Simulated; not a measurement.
# F10As2, a composed functional: a self-consistent calculation at fixed positions

Program: an electronic-structure code (development build), plane waves with its own PAW datasets. The cell is disordered. It was generated, and needn't be a real material.

## Input

Lengths are in Å, energies in eV and positions fractional. Keys for the starting density, mixing and convergence are left out.

```yaml
crystal:
  lattice:
    - [6.276666, 0.908032, -0.4282]
    - [0.485682, 5.883487, -0.948692]
    - [0.280204, -0.534882, 5.786246]
  atoms:
    - { symbol: F, position: [0.672622, 0.45634, 0.774992] }
    - { symbol: F, position: [0.804057, 0.418817, 0.14689] }
    - { symbol: F, position: [0.569925, 0.642655, 0.467563] }
    - { symbol: F, position: [0.492907, 0.160991, 0.586741] }
    - { symbol: F, position: [0.807188, 0.891726, 0.606637] }
    - { symbol: F, position: [0.041436, 0.664729, 0.288493] }
    - { symbol: F, position: [0.158366, 0.407093, 0.567626] }
    - { symbol: F, position: [0.271849, 0.923167, 0.385516] }
    - { symbol: F, position: [0.399065, 0.370527, 0.974879] }
    - { symbol: F, position: [0.172452, 0.249595, 0.187643] }
    - { symbol: As, position: [0.657532, 0.947133, 0.104882] }
    - { symbol: As, position: [0.181453, 0.819335, 0.883887] }
kpoints:
  mp_grid: { grid: [3, 3, 3], shift: [0.5, 0.0, 0.0] }
magnetization:
  spin_polarized: false
scf:
  occupations: { method: cold, width: 0.0413 }
  lower_state_search: "off"
hamiltonian:
  pseudopotentials: { kind: paw }
  xc: { exchange: r2scan, correlation: pbesol }
basis:
  ecutwfc: 500
```

## Result

- Free energy: -17815.1877 eV per cell, -1484.5990 eV per atom (its zero depends on the PAW datasets)
- Energy extrapolated to zero smearing: -17815.1868 eV per cell
- Valence electrons: 100
- k-points at the start of the run: 14
- Spin: not polarised

Electrons near each atom are the smooth valence density's integral over a sphere (radii in Å: F 0.96, As 1.40). The spheres may overlap, only waves up to 11 Å⁻¹ are summed, and the values aren't ionic charges.

| Atom | Electrons |
|---|---|
| F 1 | 6.38 |
| F 2 | 6.40 |
| F 3 | 6.38 |
| F 4 | 6.37 |
| F 5 | 6.45 |
| F 6 | 6.41 |
| F 7 | 6.40 |
| F 8 | 6.42 |
| F 9 | 6.43 |
| F 10 | 6.41 |
| As 11 | 12.82 |
| As 12 | 12.86 |

Long-wave Fourier components of the smooth valence density, as the integral over the cell of the density times exp(-iG·r), in electrons:

| h k l | d, Å | Re | Im |
|---|---|---|---|
| 1 0 0 | 6.182 | -5.95 | -3.73 |
| 0 1 0 | 5.642 | 2.08 | 7.96 |
| 0 0 1 | 5.639 | 3.61 | -4.90 |
| 1 1 0 | 4.748 | -6.35 | 7.41 |
| 0 1 -1 | 4.586 | 3.26 | 1.23 |
| 1 0 1 | 4.220 | 1.87 | -4.17 |
| 1 0 -1 | 4.114 | -0.35 | 6.61 |
| 1 1 -1 | 4.018 | 14.5 | -12.3 |
| 1 -1 0 | 3.758 | -1.87 | -8.27 |
| 0 1 1 | 3.577 | 1.53 | -4.51 |
| 1 -1 1 | 3.420 | 3.40 | 2.24 |
| 1 1 1 | 3.340 | 1.77 | 17.8 |
| 2 0 0 | 3.091 | -16.9 | -22.9 |
| 2 1 0 | 3.020 | 1.16 | -5.11 |

This state isn't known to be the ground state.
